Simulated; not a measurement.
# Si4Ir4Er4, PBE: a self-consistent calculation at fixed positions

Program: an electronic-structure code (development build), plane waves with its own PAW datasets. The cell is strained, with displaced atoms. It was generated, and needn't be a real material.

## Input

Lengths are in Å, energies in eV and positions fractional. Keys for the starting density, mixing and convergence are left out.

```yaml
crystal:
  lattice:
    - [6.939317, 0.033672, -0.002276]
    - [0.020796, 4.297709, 0.030892]
    - [-0.002515, 0.055289, 7.632641]
  atoms:
    - { symbol: Si, position: [0.285552, 0.328649, 0.380555] }
    - { symbol: Si, position: [0.25006, 0.77823, 0.850802] }
    - { symbol: Si, position: [0.755026, 0.263786, 0.131824] }
    - { symbol: Si, position: [0.76832, 0.715918, 0.620221] }
    - { symbol: Ir, position: [0.097146, 0.273937, 0.075384] }
    - { symbol: Ir, position: [0.360438, 0.673286, 0.552799] }
    - { symbol: Ir, position: [0.615576, 0.204764, 0.43298] }
    - { symbol: Ir, position: [0.84692, 0.764209, 0.957843] }
    - { symbol: Er, position: [0.994659, 0.231408, 0.728974] }
    - { symbol: Er, position: [0.473873, 0.761272, 0.193799] }
    - { symbol: Er, position: [0.489348, 0.306405, 0.823457] }
    - { symbol: Er, position: [0.985873, 0.747892, 0.275364] }
kpoints:
  mp_grid: { grid: [3, 4, 3], shift: [0.5, 0.5, 0.5] }
magnetization:
  spin_polarized: false
scf:
  occupations: { method: fermi_dirac }
  lower_state_search: "off"
hamiltonian:
  pseudopotentials: { kind: paw }
  xc: pbe
basis:
  ecutwfc: 420
```

## Result

- Free energy: -98634.6015 eV per cell, -8219.5501 eV per atom (its zero depends on the PAW datasets)
- Energy extrapolated to zero smearing: -98633.5250 eV per cell
- Valence electrons: 172
- k-points at the start of the run: 18
- Spin: not polarised

Electrons near each atom are the smooth valence density's integral over a sphere (radii in Å: Si 1.40, Ir 1.40, Er 1.40). The spheres may overlap, only waves up to 11 Å⁻¹ are summed, and the values aren't ionic charges.

| Atom | Electrons |
|---|---|
| Si 1 | 4.19 |
| Si 2 | 3.46 |
| Si 3 | 3.68 |
| Si 4 | 3.27 |
| Ir 5 | 16.06 |
| Ir 6 | 16.25 |
| Ir 7 | 15.98 |
| Ir 8 | 16.03 |
| Er 9 | 20.18 |
| Er 10 | 20.16 |
| Er 11 | 20.15 |
| Er 12 | 20.27 |

Long-wave Fourier components of the smooth valence density, as its integral over the cell times exp(-iG·r), in electrons:

| h k l | d, Å | Re | Im |
|---|---|---|---|
| 0 0 1 | 7.632 | 9.50 | -4.88 |
| 1 0 0 | 6.939 | 0.06 | 0.08 |
| 1 0 -1 | 5.136 | 15.9 | 4.40 |
| 1 0 1 | 5.132 | 16.8 | 3.39 |
| 0 1 0 | 4.297 | -7.58 | 0.55 |
| 0 0 2 | 3.816 | -20.0 | 1.17 |
| 0 1 1 | 3.768 | 40.5 | -6.01 |
| 0 1 -1 | 3.722 | -39.8 | 5.01 |
| 1 1 0 | 3.669 | 6.78 | 7.27 |
| 1 -1 0 | 3.638 | 6.28 | 9.87 |
| 2 0 0 | 3.470 | 55.4 | 12.1 |
| 1 0 -2 | 3.345 | 6.87 | 11.6 |
| 1 0 2 | 3.343 | -24.9 | -4.91 |
| 1 1 1 | 3.322 | -20.5 | 1.88 |

This state isn't known to be the ground state.
